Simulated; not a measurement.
# LiGa4Pd2, a composed functional: a self-consistent calculation at fixed positions

Program: an electronic-structure code (development build), plane waves with its own PAW datasets. The cell is a crystal's, with a point defect. It was generated, and needn't be a real material.

## Input

Lengths are in Å, energies in eV and positions fractional. Keys for the starting density, mixing and convergence are left out.

```yaml
crystal:
  lattice:
    - [-2.9089, -0.032878, 2.975349]
    - [3.017902, -0.015409, 3.084351]
    - [0.017469, 5.987834, -0.048287]
  atoms:
    - { symbol: Li, position: [0.01963, 0.96847, 0.985361] }
    - { symbol: Ga, position: [0.000704, 0.506679, 0.242827] }
    - { symbol: Ga, position: [0.46058, 0.011519, 0.731501] }
    - { symbol: Ga, position: [0.007631, 0.524908, 0.743191] }
    - { symbol: Ga, position: [0.480677, 0.016709, 0.253836] }
    - { symbol: Pd, position: [0.009998, 0.007862, 0.521295] }
    - { symbol: Pd, position: [0.48609, 0.502689, 0.983606] }
kpoints:
  mp_grid: { grid: [4, 4, 3], shift: [0.0, 0.5, 0.0] }
magnetization:
  spin_polarized: false
scf:
  occupations: { method: fermi_dirac }
  lower_state_search: "off"
hamiltonian:
  pseudopotentials: { kind: paw }
  xc: { exchange: { rpw86: 0.41, b88: 0.59 }, correlation: vwn5 }
basis:
  ecutwfc: 420
```

## Result

- Free energy: -29661.6233 eV per cell, -4237.3748 eV per atom (its zero depends on the PAW datasets)
- Energy extrapolated to zero smearing: -29661.5706 eV per cell
- Valence electrons: 91
- k-points at the start of the run: 24
- Spin: not polarised

Electrons near each atom are the smooth valence density's integral over a sphere (radii in Å: Li 1.40, Ga 1.40, Pd 1.40). The spheres may overlap, only waves up to 11 Å⁻¹ are summed, and the values aren't ionic charges.

| Atom | Electrons |
|---|---|
| Li 1 | 3.14 |
| Ga 2 | 12.11 |
| Ga 3 | 12.38 |
| Ga 4 | 12.29 |
| Ga 5 | 12.13 |
| Pd 6 | 17.73 |
| Pd 7 | 17.66 |

Long-wave Fourier components of the smooth valence density, as its integral over the cell times exp(-iG·r), in electrons:

| h k l | d, Å | Re | Im |
|---|---|---|---|
| 0 0 1 | 5.987 | 1.00 | 3.96 |
| 0 1 0 | 4.314 | 2.25 | 0.22 |
| 1 0 0 | 4.160 | 2.62 | -6.86 |
| 0 1 -1 | 3.512 | -23.9 | 0.66 |
| 0 1 1 | 3.489 | -26.7 | 2.00 |
| 1 0 -1 | 3.441 | -24.1 | -1.13 |
| 1 0 1 | 3.392 | -20.1 | 0.62 |
| 1 1 0 | 3.028 | -10.9 | 0.18 |
| 0 0 2 | 2.994 | -11.5 | -3.61 |
| 1 -1 0 | 2.962 | -10.6 | -5.79 |
| 1 1 -1 | 2.720 | 2.90 | -0.83 |
| 1 1 1 | 2.685 | 3.01 | 5.26 |
| 1 -1 -1 | 2.662 | 1.39 | -1.90 |
| 1 -1 1 | 2.648 | 4.01 | 4.02 |

This state isn't known to be the ground state.
